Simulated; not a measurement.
# IH8C2, r2SCAN: a self-consistent calculation at fixed positions

Program: an electronic-structure code (development build), plane waves with its own PAW datasets. The system is an isolated atom, molecule or cluster in a periodic box.

## Input

Lengths are in Å, energies in eV and positions fractional. Keys for the starting density, mixing and convergence are left out.

```yaml
crystal:
  lattice:
    - [12.746818, 0.0, 0.0]
    - [0.0, 15.041787, 0.0]
    - [0.0, 0.0, 14.973323]
  atoms:
    - { symbol: I, position: [0.49091799, 0.539342949, 0.536115439] }
    - { symbol: H, position: [0.476944568, 0.549326474, 0.640541043] }
    - { symbol: H, position: [0.461133124, 0.642177135, 0.527504099] }
    - { symbol: C, position: [0.50360271, 0.526760903, 0.38923155] }
    - { symbol: H, position: [0.42224619, 0.509630718, 0.359458957] }
    - { symbol: H, position: [0.531100023, 0.592040603, 0.364629337] }
    - { symbol: H, position: [0.561118864, 0.478223353, 0.377513219] }
    - { symbol: C, position: [0.529496561, 0.398510985, 0.552492605] }
    - { symbol: H, position: [0.45118553, 0.357822865, 0.548682711] }
    - { symbol: H, position: [0.57775381, 0.376411992, 0.494519304] }
    - { symbol: H, position: [0.566738921, 0.382366489, 0.61273715] }
kpoints:
  mp_grid: { grid: [1, 1, 1], shift: [0.0, 0.0, 0.0] }
magnetization:
  spin_polarized: false
scf:
  occupations: { method: fermi_dirac }
  lower_state_search: "off"
hamiltonian:
  pseudopotentials: { kind: paw }
  xc: r2scan
basis:
  ecutwfc: 500
```

## Result

- Free energy: -8153.9983 eV per cell, -741.2726 eV per atom (its zero depends on the PAW datasets)
- Energy extrapolated to zero smearing: -8153.9290 eV per cell
- Valence electrons: 33
- k-points at the start of the run: 1
- Spin: not polarised

Electrons near each atom are the smooth valence density's integral over a sphere (radii in Å: I 1.40, H 0.66, C 1.06). The spheres may overlap, only waves up to 11 Å⁻¹ are summed, and the values aren't ionic charges.

| Atom | Electrons |
|---|---|
| I 1 | 15.51 |
| H 2 | 0.76 |
| H 3 | 0.75 |
| C 4 | 4.37 |
| H 5 | 0.79 |
| H 6 | 0.85 |
| H 7 | 0.93 |
| C 8 | 4.37 |
| H 9 | 0.78 |
| H 10 | 0.84 |
| H 11 | 0.92 |

Long-wave Fourier components of the smooth valence density, as its integral over the cell times exp(-iG·r), in electrons:

| h k l | d, Å | Re | Im |
|---|---|---|---|
| 0 1 0 | 15.042 | -29.4 | 1.82 |
| 0 0 1 | 14.973 | -29.0 | 2.16 |
| 1 0 0 | 12.747 | -31.4 | 0.13 |
| 0 1 1 | 10.612 | 26.7 | -3.06 |
| 0 1 -1 | 10.612 | 25.0 | -0.01 |
| 1 1 0 | 9.725 | 29.2 | -1.87 |
| 1 -1 0 | 9.725 | 26.9 | 1.93 |
| 1 0 1 | 9.706 | 27.8 | -2.19 |
| 1 0 -1 | 9.706 | 27.6 | 2.03 |
| 1 1 1 | 8.156 | -26.7 | 3.44 |
| 1 1 -1 | 8.156 | -24.9 | -0.33 |
| 1 -1 1 | 8.156 | -22.9 | -0.51 |
| 1 -1 -1 | 8.156 | -24.3 | -2.81 |
| 0 2 0 | 7.521 | 20.7 | -4.43 |

This state isn't known to be the ground state.
